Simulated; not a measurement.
# CaAu2As2, LDA: a self-consistent calculation at fixed positions

Program: an electronic-structure code (development build), plane waves with its own PAW datasets. The cell is a known structure type with other elements put in, then strained and with its atoms displaced. It was generated, and needn't be a real material.

## Input

Lengths are in Å, energies in eV and positions fractional. Keys for the starting density, mixing and convergence are left out.

```yaml
crystal:
  lattice:
    - [-0.09358, 4.550861, -0.015531]
    - [4.557947, -0.09358, -0.021125]
    - [2.256575, 2.246573, -5.214442]
  atoms:
    - { symbol: Ca, position: [0.003199, 0.018398, 0.990461] }
    - { symbol: Au, position: [0.766614, 0.255141, 0.491804] }
    - { symbol: Au, position: [0.24602, 0.733434, 0.506775] }
    - { symbol: As, position: [0.378776, 0.379985, 0.24413] }
    - { symbol: As, position: [0.60186, 0.622307, 0.765057] }
kpoints:
  mp_grid: { grid: [4, 4, 4], shift: [0.0, 0.5, 0.0] }
magnetization:
  spin_polarized: false
scf:
  occupations: { method: fermi_dirac, width: 0.0827 }
  lower_state_search: "off"
hamiltonian:
  pseudopotentials: { kind: paw }
  xc: lda
basis:
  ecutwfc: 420
```

## Result

- Free energy: -37051.6612 eV per cell, -7410.3322 eV per atom (its zero depends on the PAW datasets)
- Energy extrapolated to zero smearing: -37051.6416 eV per cell
- Valence electrons: 78
- k-points at the start of the run: 32
- Spin: not polarised

Electrons near each atom are the smooth valence density's integral over a sphere (radii in Å: Ca 1.40, Au 1.40, As 1.40). The spheres may overlap, only waves up to 11 Å⁻¹ are summed, and the values aren't ionic charges.

| Atom | Electrons |
|---|---|
| Ca 1 | 8.32 |
| Au 2 | 17.91 |
| Au 3 | 17.91 |
| As 4 | 14.15 |
| As 5 | 14.12 |

Long-wave Fourier components of the smooth valence density, as its integral over the cell times exp(-iG·r), in electrons:

| h k l | d, Å | Re | Im |
|---|---|---|---|
| 0 0 1 | 5.196 | -22.5 | 0.28 |
| 0 1 1 | 4.186 | -10.0 | 0.26 |
| 1 0 1 | 4.177 | -10.1 | -0.23 |
| 0 1 0 | 4.157 | -12.4 | -0.76 |
| 1 0 0 | 4.155 | -9.34 | -1.32 |
| 1 -1 0 | 3.287 | 1.88 | 3.94 |
| 1 1 1 | 3.154 | 2.01 | 0.05 |
| 1 -1 -1 | 2.780 | 29.3 | -1.33 |
| 1 -1 1 | 2.775 | 26.9 | -0.74 |
| 0 1 2 | 2.770 | 17.6 | -0.71 |
| 1 0 2 | 2.765 | 17.2 | 0.56 |
| 1 0 -1 | 2.746 | 13.8 | 0.67 |
| 0 1 -1 | 2.745 | 19.6 | -0.55 |
| 1 1 2 | 2.710 | 26.7 | 0.03 |

This state isn't known to be the ground state.
